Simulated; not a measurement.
# RbHgF3, a composed functional: a self-consistent calculation at fixed positions

Program: an electronic-structure code (development build), plane waves with its own PAW datasets. The cell is a slab in vacuum. It was generated, and needn't be a real material.

## Input

Lengths are in Å, energies in eV and positions fractional. Keys for the starting density, mixing and convergence are left out.

```yaml
crystal:
  lattice:
    - [4.462773, 0.0, 0.0]
    - [0.003185, 4.496611, 0.0]
    - [0.0, 0.0, 16.73842]
  atoms:
    - { symbol: Rb, position: [0.010058, 0.050846, 0.196771] }
    - { symbol: Hg, position: [0.49774, 0.498468, 0.055254] }
    - { symbol: F, position: [0.483798, 0.509753, 0.199225] }
    - { symbol: F, position: [0.031757, 0.487413, 0.078149] }
    - { symbol: F, position: [0.544364, 0.998506, 0.079983] }
kpoints:
  mp_grid: { grid: [4, 4, 1], shift: [0.5, 0.0, 0.0] }
magnetization:
  spin_polarized: false
scf:
  occupations: { method: fermi_dirac, width: 0.1125 }
  lower_state_search: "off"
hamiltonian:
  pseudopotentials: { kind: paw }
  xc: { exchange: { slater: 0.38, rpbe: 0.62 }, correlation: pbe }
basis:
  ecutwfc: 420
```

## Result

- Free energy: -19296.6421 eV per cell, -3859.3284 eV per atom (its zero depends on the PAW datasets)
- Energy extrapolated to zero smearing: -19296.6413 eV per cell
- Valence electrons: 50
- k-points at the start of the run: 8
- Spin: not polarised

Electrons near each atom are the smooth valence density's integral over a sphere (radii in Å: Rb 1.40, Hg 1.40, F 0.96). The spheres may overlap, only waves up to 11 Å⁻¹ are summed, and the values aren't ionic charges.

| Atom | Electrons |
|---|---|
| Rb 1 | 7.44 |
| Hg 2 | 18.36 |
| F 3 | 6.62 |
| F 4 | 6.64 |
| F 5 | 6.62 |

Long-wave Fourier components of the smooth valence density, as its integral over the cell times exp(-iG·r), in electrons:

| h k l | d, Å | Re | Im |
|---|---|---|---|
| 0 0 1 | 16.738 | 35.8 | -28.2 |
| 0 0 2 | 8.369 | 9.95 | -32.5 |
| 0 0 3 | 5.580 | -1.67 | -20.3 |
| 0 1 0 | 4.497 | -16.4 | -2.10 |
| 1 0 0 | 4.463 | -16.0 | -0.77 |
| 0 1 1 | 4.343 | -16.4 | 4.98 |
| 0 1 -1 | 4.343 | -13.1 | -7.03 |
| 1 0 1 | 4.312 | -15.2 | 5.69 |
| 1 0 -1 | 4.312 | -13.6 | -5.90 |
| 0 0 4 | 4.185 | 1.01 | -14.7 |
| 0 1 2 | 3.961 | -11.9 | 10.5 |
| 0 1 -2 | 3.961 | -9.30 | -9.13 |
| 1 0 2 | 3.938 | -10.8 | 10.6 |
| 1 0 -2 | 3.938 | -10.2 | -8.86 |

This state isn't known to be the ground state.
